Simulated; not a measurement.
# H8Na2Ga2, PBEsol: a self-consistent calculation at fixed positions

Program: an electronic-structure code (development build), plane waves with its own PAW datasets. The cell is strained, with displaced atoms. It was generated, and needn't be a real material.

## Input

Lengths are in Å, energies in eV and positions fractional. Keys for the starting density, mixing and convergence are left out.

```yaml
crystal:
  lattice:
    - [3.354216, 3.16947, 0.107877]
    - [3.42308, -3.244375, 0.041853]
    - [-0.150193, -0.072038, -7.078225]
  atoms:
    - { symbol: H, position: [0.207219, 0.206526, 0.751961] }
    - { symbol: H, position: [0.803691, 0.813639, 0.26521] }
    - { symbol: H, position: [0.208947, 0.177266, 0.25949] }
    - { symbol: H, position: [0.823242, 0.831302, 0.744604] }
    - { symbol: H, position: [0.693663, 0.287812, 0.582431] }
    - { symbol: H, position: [0.284656, 0.690179, 0.066272] }
    - { symbol: H, position: [0.310833, 0.677706, 0.417751] }
    - { symbol: H, position: [0.692021, 0.285573, 0.923899] }
    - { symbol: Na, position: [0.357796, 0.647017, 0.767876] }
    - { symbol: Na, position: [0.666574, 0.361805, 0.244449] }
    - { symbol: Ga, position: [0.835673, 0.158721, 0.759878] }
    - { symbol: Ga, position: [0.158877, 0.837333, 0.232914] }
kpoints:
  mp_grid: { grid: [4, 4, 3], shift: [0.5, 0.5, 0.5] }
magnetization:
  spin_polarized: false
scf:
  occupations: { method: methfessel_paxton, width: 0.01 }
hamiltonian:
  pseudopotentials: { kind: paw }
  xc: pbesol
basis:
  ecutwfc: 420
```

## Result

- Free energy: -10563.8669 eV per cell, -880.3222 eV per atom (its zero depends on the PAW datasets)
- Energy extrapolated to zero smearing: -10563.8669 eV per cell
- Valence electrons: 52
- k-points at the start of the run: 24
- Spin: not polarised

Electrons near each atom are the smooth valence density's integral over a sphere (radii in Å: H 0.66, Na 1.40, Ga 1.40). The spheres may overlap, only waves up to 11 Å⁻¹ are summed, and the values aren't ionic charges.

| Atom | Electrons |
|---|---|
| H 1 | 0.63 |
| H 2 | 0.64 |
| H 3 | 0.65 |
| H 4 | 0.69 |
| H 5 | 0.70 |
| H 6 | 0.72 |
| H 7 | 0.66 |
| H 8 | 0.73 |
| Na 9 | 8.23 |
| Na 10 | 8.22 |
| Ga 11 | 12.70 |
| Ga 12 | 12.55 |

Long-wave Fourier components of the smooth valence density, as the integral over the cell of the density times exp(-iG·r), in electrons:

| h k l | d, Å | Re | Im |
|---|---|---|---|
| 0 0 1 | 7.072 | 3.08 | 0.07 |
| 0 1 0 | 4.709 | 2.41 | 0.23 |
| 1 0 0 | 4.604 | 2.92 | 0.73 |
| 0 1 -1 | 3.946 | -7.42 | 0.19 |
| 1 0 -1 | 3.940 | 7.28 | 0.18 |
| 0 1 1 | 3.893 | 7.85 | 1.47 |
| 1 0 1 | 3.782 | -6.44 | -1.99 |
| 0 0 2 | 3.536 | -34.6 | 0.49 |
| 1 1 0 | 3.386 | 33.8 | -0.23 |
| 1 -1 0 | 3.206 | -11.6 | 0.24 |
| 1 1 -1 | 3.107 | 4.01 | -0.17 |
| 1 1 1 | 3.003 | 1.31 | 0.20 |
| 1 -1 -1 | 2.943 | 26.8 | -0.43 |
| 1 -1 1 | 2.897 | -28.9 | 0.50 |

This state isn't known to be the ground state.
